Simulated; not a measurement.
# ZrAg2, HSE06: a self-consistent calculation at fixed positions

Program: an electronic-structure code (development build), plane waves with its own PAW datasets. The cell is a known structure type with other elements put in, at an estimated volume. It was generated, and needn't be a real material.

## Input

Lengths are in Å, energies in eV and positions fractional. Keys for the starting density, mixing and convergence are left out.

```yaml
crystal:
  lattice:
    - [0.0, 3.480025, 0.0]
    - [3.480025, 0.0, 0.0]
    - [1.740012, 1.740012, -4.344813]
  atoms:
    - { symbol: Zr, position: [0.0, 0.0, 0.0] }
    - { symbol: Ag, position: [0.333, 0.333, 0.334] }
    - { symbol: Ag, position: [0.667, 0.667, 0.666] }
kpoints:
  mp_grid: { grid: [3, 3, 3], shift: [0, 0, 0] }
magnetization:
  spin_polarized: false
scf:
  occupations: { method: fermi_dirac }
hamiltonian:
  pseudopotentials: { kind: paw }
  xc: hse06
basis:
  ecutwfc: 420
```

## Result

The hybrid ran on the mesh above. Its free energy and density were then corrected to a 6×6×4 mesh, by adding the change that a PBE run showed between the two meshes.

- Free energy: -19373.5911 eV per cell, -6457.8637 eV per atom (its zero depends on the PAW datasets)
- Valence electrons: 50
- k-points at the start of the run: 6
- Spin: not polarised

Electrons near each atom are the smooth valence density's integral over a sphere (radii in Å: Zr 1.40, Ag 1.40). The spheres may overlap, only waves up to 11 Å⁻¹ are summed, and the values aren't ionic charges.

| Atom | Electrons |
|---|---|
| Zr 1 | 9.99 |
| Ag 2 | 18.35 |
| Ag 3 | 18.35 |

Long-wave Fourier components of the smooth valence density, as its integral over the cell times exp(-iG·r), in electrons:

| h k l | d, Å | Re | Im |
|---|---|---|---|
| 0 0 1 | 4.345 | -7.31 | 0.00 |
| 0 1 0 | 3.231 | -6.93 | 0.00 |
| 0 1 1 | 3.231 | -6.93 | 0.00 |
| 1 0 0 | 3.231 | -6.93 | 0.00 |
| 1 0 1 | 3.231 | -6.93 | 0.00 |
| 1 1 1 | 2.461 | 25.6 | 0.00 |
| 1 -1 0 | 2.461 | 25.6 | 0.00 |
| 0 1 -1 | 2.226 | 22.9 | 0.00 |
| 1 0 -1 | 2.226 | 22.9 | 0.00 |
| 0 1 2 | 2.226 | 22.9 | 0.00 |
| 1 0 2 | 2.226 | 22.9 | 0.00 |
| 0 0 2 | 2.172 | -5.39 | 0.00 |
| 1 1 0 | 2.141 | -5.56 | 0.00 |
| 1 -1 1 | 2.141 | -5.56 | 0.00 |

This state isn't known to be the ground state.
